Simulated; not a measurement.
# Co3Nd, a composed functional: a self-consistent calculation at fixed positions

Program: an electronic-structure code (development build), plane waves with its own PAW datasets. The cell is a crystal's, with a point defect. It was generated, and needn't be a real material.

## Input

Lengths are in Å, energies in eV and positions fractional. Keys for the starting density, mixing and convergence are left out.

```yaml
crystal:
  lattice:
    - [0.062201, 3.807159, 0.031517]
    - [3.681454, 0.062201, 0.013625]
    - [1.854779, 1.895244, -4.891421]
  atoms:
    - { symbol: Co, position: [0.396102, 0.384203, 0.223638] }
    - { symbol: Nd, position: [0.027652, 0.954719, 0.013249] }
    - { symbol: Co, position: [0.783584, 0.275291, 0.502573] }
    - { symbol: Co, position: [0.261821, 0.787024, 0.486694] }
kpoints:
  mp_grid: { grid: [5, 5, 4], shift: [0.0, 0.5, 0.5] }
magnetization:
  spin_polarized: false
scf:
  occupations: { method: fermi_dirac, width: 0.1328 }
  lower_state_search: standard
hamiltonian:
  pseudopotentials: { kind: paw }
  xc: { exchange: r2scan, correlation: pbesol }
basis:
  ecutwfc: 500
```

## Result

- Free energy: -22757.3697 eV per cell, -5689.3424 eV per atom (its zero depends on the PAW datasets)
- Energy extrapolated to zero smearing: -22756.9527 eV per cell
- Valence electrons: 65
- k-points at the start of the run: 50
- Spin: not polarised

Electrons near each atom are the smooth valence density's integral over a sphere (radii in Å: Co 1.39, Nd 1.40). The spheres may overlap, only waves up to 11 Å⁻¹ are summed, and the values aren't ionic charges.

| Atom | Electrons |
|---|---|
| Co 1 | 17.08 |
| Nd 2 | 11.65 |
| Co 3 | 16.65 |
| Co 4 | 16.79 |

Long-wave Fourier components of the smooth valence density, as its integral over the cell times exp(-iG·r), in electrons:

| h k l | d, Å | Re | Im |
|---|---|---|---|
| 0 0 1 | 4.913 | -17.5 | -16.8 |
| 1 0 0 | 3.568 | -1.19 | -9.91 |
| 1 0 1 | 3.529 | -5.60 | 7.60 |
| 0 1 0 | 3.454 | -1.77 | -6.97 |
| 0 1 1 | 3.438 | -2.70 | 9.89 |
| 1 1 1 | 2.690 | -5.03 | 7.00 |
| 1 -1 0 | 2.603 | -6.66 | -4.47 |
| 1 0 -1 | 2.502 | 9.91 | -10.4 |
| 1 0 2 | 2.463 | 14.6 | 7.41 |
| 0 0 2 | 2.457 | 16.3 | -2.86 |
| 0 1 -1 | 2.455 | 8.59 | -7.30 |
| 0 1 2 | 2.438 | 8.87 | 10.4 |
| 1 1 0 | 2.376 | 27.2 | 3.88 |
| 1 1 2 | 2.344 | 26.7 | -16.6 |

This state isn't known to be the ground state.
